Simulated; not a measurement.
# Pd2Ag, a composed functional +U: a self-consistent calculation at fixed positions

Program: an electronic-structure code (development build), plane waves with its own PAW datasets. The cell is a known structure type with other elements put in, then strained and with its atoms displaced. It was generated, and needn't be a real material.

## Input

Lengths are in Å, energies in eV and positions fractional. Keys for the starting density, mixing and convergence are left out.

```yaml
crystal:
  lattice:
    - [0.064002, 3.849252, -0.01842]
    - [3.937036, 0.064002, 0.054274]
    - [1.934429, 1.979057, -4.542343]
  atoms:
    - { symbol: Pd, position: [0.757619, 0.311593, 0.436415] }
    - { symbol: Pd, position: [0.233027, 0.742042, 0.519757] }
    - { symbol: Ag, position: [0.028511, 0.970119, 0.010167] }
kpoints:
  mp_grid: { grid: [5, 5, 4], shift: [0.5, 0.0, 0.0] }
magnetization:
  spin_polarized: false
scf:
  occupations: { method: methfessel_paxton, width: 0.0777 }
  lower_state_search: "off"
hamiltonian:
  pseudopotentials: { kind: paw }
  xc: { exchange: rpbe, correlation: lda }
  hubbard:
    projectors: all-electron-ortho-atomic
    sites: [{ species: Pd, l: d, u_eff: 2.26 }]
basis:
  ecutwfc: 420
```

## Result

- Free energy: -21715.3654 eV per cell, -7238.4551 eV per atom (its zero depends on the PAW datasets)
- Energy extrapolated to zero smearing: -21715.3652 eV per cell
- Valence electrons: 55
- k-points at the start of the run: 51
- Spin: not polarised

Electrons near each atom are the smooth valence density's integral over a sphere (radii in Å: Pd 1.40, Ag 1.40). The spheres may overlap, only waves up to 11 Å⁻¹ are summed, and the values aren't ionic charges.

| Atom | Electrons |
|---|---|
| Pd 1 | 17.19 |
| Pd 2 | 17.16 |
| Ag 3 | 17.92 |

Eigenvalues of the Hubbard occupation matrices (for one spin):

- Pd 1 4d: 0.91 0.97 0.97 0.98 0.99
- Pd 2 4d: 0.91 0.97 0.97 0.98 0.99

Long-wave Fourier components of the smooth valence density, as its integral over the cell times exp(-iG·r), in electrons:

| h k l | d, Å | Re | Im |
|---|---|---|---|
| 0 0 1 | 4.559 | -12.6 | -4.94 |
| 0 1 0 | 3.650 | 8.28 | 3.64 |
| 0 1 1 | 3.575 | 12.9 | 1.78 |
| 1 0 1 | 3.558 | 18.4 | -2.58 |
| 1 0 0 | 3.532 | 15.8 | -2.43 |
| 1 1 1 | 2.797 | -10.1 | -0.62 |
| 1 -1 0 | 2.706 | -9.96 | -8.40 |
| 0 1 -1 | 2.439 | 18.8 | -0.03 |
| 1 1 0 | 2.398 | 28.4 | -2.43 |
| 1 0 2 | 2.397 | 2.13 | -5.63 |
| 1 0 -1 | 2.373 | 4.07 | -0.50 |
| 0 1 2 | 2.373 | 15.9 | 1.21 |
| 1 1 2 | 2.371 | 28.3 | 1.25 |
| 1 -1 1 | 2.355 | 25.5 | 1.35 |

This state isn't known to be the ground state.
